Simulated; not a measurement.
# F6KAuCs2, PBEsol with spin-orbit coupling: a self-consistent calculation at fixed positions

Program: an electronic-structure code (development build), plane waves with its own PAW datasets. The cell is a known structure type with other elements put in, at an estimated volume. It was generated, and needn't be a real material.

## Input

Lengths are in Å, energies in eV and positions fractional. Keys for the starting density, mixing and convergence are left out.

```yaml
crystal:
  lattice:
    - [0.0, 4.618601, 4.618601]
    - [4.618601, 0.0, 4.618601]
    - [4.618601, 4.618601, 0.0]
  atoms:
    - { symbol: F, position: [0.77, 0.23, 0.23] }
    - { symbol: F, position: [0.23, 0.77, 0.23] }
    - { symbol: F, position: [0.23, 0.77, 0.77] }
    - { symbol: F, position: [0.77, 0.23, 0.77] }
    - { symbol: F, position: [0.23, 0.23, 0.77] }
    - { symbol: F, position: [0.77, 0.77, 0.23] }
    - { symbol: K, position: [0.5, 0.5, 0.5] }
    - { symbol: Au, position: [0.0, 0.0, 0.0] }
    - { symbol: Cs, position: [0.25, 0.25, 0.25] }
    - { symbol: Cs, position: [0.75, 0.75, 0.75] }
kpoints:
  mp_grid: { grid: [4, 4, 4], shift: [0.0, 0.0, 0.0] }
magnetization:
  noncollinear: true
  spin_orbit: true
scf:
  occupations: { method: cold, width: 0.1295 }
hamiltonian:
  pseudopotentials: { kind: paw_fr }
  xc: pbesol
basis:
  ecutwfc: 420
```

## Result

- Free energy: -30546.4082 eV per cell, -3054.6408 eV per atom (its zero depends on the PAW datasets)
- Energy extrapolated to zero smearing: -30546.3886 eV per cell
- Valence electrons: 88
- k-points at the start of the run: 8
- Spin: spinor wavefunctions, with every site's spin moment under 0.01 μB

Electrons near each atom are the smooth valence density's integral over a sphere (radii in Å: F 0.96, K 1.40, Au 1.40, Cs 1.40). The spheres may overlap, only waves up to 11 Å⁻¹ are summed, and the values aren't ionic charges.

| Atom | Electrons |
|---|---|
| F 1 | 6.65 |
| F 2 | 6.65 |
| F 3 | 6.65 |
| F 4 | 6.65 |
| F 5 | 6.65 |
| F 6 | 6.65 |
| K 7 | 7.93 |
| Au 8 | 17.74 |
| Cs 9 | 6.68 |
| Cs 10 | 6.68 |

Long-wave Fourier components of the smooth valence density, as its integral over the cell times exp(-iG·r), in electrons:

| h k l | d, Å | Re | Im |
|---|---|---|---|
| 0 1 0 | 5.333 | 13.6 | 0.00 |
| 1 0 0 | 5.333 | 13.6 | 0.00 |
| 1 1 1 | 5.333 | 13.6 | 0.00 |
| 0 0 1 | 5.333 | 13.6 | 0.00 |
| 0 1 1 | 4.619 | 24.1 | 0.00 |
| 1 0 1 | 4.619 | 24.1 | 0.00 |
| 1 1 0 | 4.619 | 24.1 | 0.00 |
| 1 1 2 | 3.266 | 14.0 | 0.00 |
| 1 -1 0 | 3.266 | 14.0 | 0.00 |
| 0 1 -1 | 3.266 | 14.0 | 0.00 |
| 1 0 -1 | 3.266 | 14.0 | 0.00 |
| 1 2 1 | 3.266 | 14.0 | 0.00 |
| 2 1 1 | 3.266 | 14.0 | 0.00 |
| 0 2 1 | 2.785 | 4.82 | 0.00 |

This state isn't known to be the ground state.
